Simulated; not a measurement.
# Ba3F6, a composed functional: a self-consistent calculation at fixed positions

Program: an electronic-structure code (development build), plane waves with its own PAW datasets. The cell is a slab in vacuum. It was generated, and needn't be a real material.

## Input

Lengths are in Å, energies in eV and positions fractional. Keys for the starting density, mixing and convergence are left out.

```yaml
crystal:
  lattice:
    - [4.393439, 0.0, 0.0]
    - [2.242992, 3.796162, 0.0]
    - [0.0, 0.0, 19.579671]
  atoms:
    - { symbol: Ba, position: [0.059807, 0.028999, 0.02745] }
    - { symbol: Ba, position: [0.357533, 0.399077, 0.205658] }
    - { symbol: Ba, position: [0.771465, 0.641068, 0.399602] }
    - { symbol: F, position: [0.375167, 0.369109, 0.071806] }
    - { symbol: F, position: [0.746615, 0.656587, 0.256324] }
    - { symbol: F, position: [0.032561, 0.046117, 0.443734] }
    - { symbol: F, position: [0.005515, 0.067984, 0.157658] }
    - { symbol: F, position: [0.394753, 0.314752, 0.350197] }
    - { symbol: F, position: [0.721717, 0.694112, 0.520345] }
kpoints:
  mp_grid: { grid: [5, 5, 1], shift: [0.5, 0.0, 0.0] }
magnetization:
  spin_polarized: false
scf:
  occupations: { method: gaussian, width: 0.0452 }
  lower_state_search: "off"
hamiltonian:
  pseudopotentials: { kind: paw }
  xc: { exchange: r2scan, correlation: pbesol }
basis:
  ecutwfc: 500
```

## Result

- Free energy: -22803.5870 eV per cell, -2533.7319 eV per atom (its zero depends on the PAW datasets)
- Energy extrapolated to zero smearing: -22803.5752 eV per cell
- Valence electrons: 72
- k-points at the start of the run: 13
- Spin: not polarised

Electrons near each atom are the smooth valence density's integral over a sphere (radii in Å: Ba 1.40, F 0.96). The spheres may overlap, only waves up to 11 Å⁻¹ are summed, and the values aren't ionic charges.

| Atom | Electrons |
|---|---|
| Ba 1 | 7.32 |
| Ba 2 | 7.35 |
| Ba 3 | 7.40 |
| F 4 | 6.75 |
| F 5 | 6.74 |
| F 6 | 6.67 |
| F 7 | 6.75 |
| F 8 | 6.74 |
| F 9 | 6.54 |

Long-wave Fourier components of the smooth valence density, as its integral over the cell times exp(-iG·r), in electrons:

| h k l | d, Å | Re | Im |
|---|---|---|---|
| 0 0 1 | 19.580 | -3.72 | -39.6 |
| 0 0 2 | 9.790 | 7.88 | -1.20 |
| 0 0 3 | 6.527 | -4.19 | -12.3 |
| 0 0 4 | 4.895 | 4.19 | 2.06 |
| 0 0 5 | 3.916 | 6.22 | -5.52 |
| 1 1 0 | 3.823 | -1.12 | -0.34 |
| 0 1 0 | 3.796 | -3.01 | -3.64 |
| 1 0 0 | 3.783 | 3.76 | 1.88 |
| 1 1 1 | 3.752 | 15.2 | 8.16 |
| 1 1 -1 | 3.752 | 7.61 | 6.45 |
| 0 1 1 | 3.727 | -2.21 | -5.95 |
| 0 1 -1 | 3.727 | 8.94 | -15.9 |
| 1 0 1 | 3.714 | -0.49 | -12.9 |
| 1 0 -1 | 3.714 | 1.95 | -13.6 |

This state isn't known to be the ground state.
